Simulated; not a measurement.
# Er2In2Ag4, PBE: a self-consistent calculation at fixed positions

Program: an electronic-structure code (development build), plane waves with its own PAW datasets. The cell is a known structure type with other elements put in, at an estimated volume. It was generated, and needn't be a real material.

## Input

Lengths are in Å, energies in eV and positions fractional. Keys for the starting density, mixing and convergence are left out.

```yaml
crystal:
  lattice:
    - [0.0, 3.4578943, 3.4578943]
    - [3.4578943, 0.0, 3.4578943]
    - [6.9157886, 6.9157886, 0.0]
  atoms:
    - { symbol: Er, position: [0.0, 0.0, 0.0] }
    - { symbol: Er, position: [0.0, 0.0, 0.5] }
    - { symbol: In, position: [0.5, 0.5, 0.25] }
    - { symbol: In, position: [0.5, 0.5, 0.75] }
    - { symbol: Ag, position: [0.25, 0.25, 0.125] }
    - { symbol: Ag, position: [0.25, 0.25, 0.625] }
    - { symbol: Ag, position: [0.75, 0.75, 0.375] }
    - { symbol: Ag, position: [0.75, 0.75, 0.875] }
kpoints:
  mp_grid: { grid: [5, 5, 3], shift: [0.5, 0.5, 0.5] }
magnetization:
  spin_polarized: true
scf:
  occupations: { method: fermi_dirac }
hamiltonian:
  pseudopotentials: { kind: paw }
  xc: pbe
basis:
  ecutwfc: 420
```

## Result

- Free energy: -65735.1355 eV per cell, -8216.8919 eV per atom (its zero depends on the PAW datasets)
- Energy extrapolated to zero smearing: -65734.9596 eV per cell
- Valence electrons: 146
- k-points at the start of the run: 38 (the crystal's symmetry wasn't imposed)
- Spin: collinear
- Total spin moment of the cell: about 5.1 μB

Electrons near each atom are the smooth valence density's integral over a sphere (radii in Å: Er 1.40, In 1.40, Ag 1.40). The spheres may overlap, only waves up to 11 Å⁻¹ are summed, and the values aren't ionic charges. The spin moments are the program's own, from other spheres that don't overlap.

| Atom | Electrons | Spin moment, μB |
|---|---|---|
| Er 1 | 19.97 | 2.54 |
| Er 2 | 19.97 | 2.54 |
| In 3 | 11.50 | 0.00 |
| In 4 | 11.50 | 0.00 |
| Ag 5 | 18.14 | 0.00 |
| Ag 6 | 18.14 | 0.00 |
| Ag 7 | 18.14 | 0.00 |
| Ag 8 | 18.14 | 0.00 |

Long-wave Fourier components of the smooth valence density, as its integral over the cell times exp(-iG·r), in electrons:

| h k l | d, Å | Re | Im |
|---|---|---|---|
| 0 0 2 | 3.993 | 15.1 | 0.00 |
| 0 1 0 | 3.993 | 15.1 | 0.00 |
| 1 0 0 | 3.993 | 15.1 | 0.00 |
| 1 1 2 | 3.993 | 15.1 | 0.00 |
| 0 1 2 | 3.458 | -7.00 | 0.00 |
| 1 0 2 | 3.458 | -7.00 | 0.00 |
| 1 1 0 | 3.458 | -6.99 | 0.00 |
| 0 1 -2 | 2.445 | 79.3 | 0.00 |
| 1 0 -2 | 2.445 | 79.3 | 0.00 |
| 1 1 4 | 2.445 | 79.3 | 0.00 |
| 1 2 2 | 2.445 | 79.3 | 0.00 |
| 1 -1 0 | 2.445 | 79.3 | 0.00 |
| 2 1 2 | 2.445 | 79.3 | 0.00 |
| 0 1 4 | 2.085 | 11.4 | 0.00 |

This state isn't known to be the ground state. An open f shell has many self-consistent states, and a run often ends in a higher one.
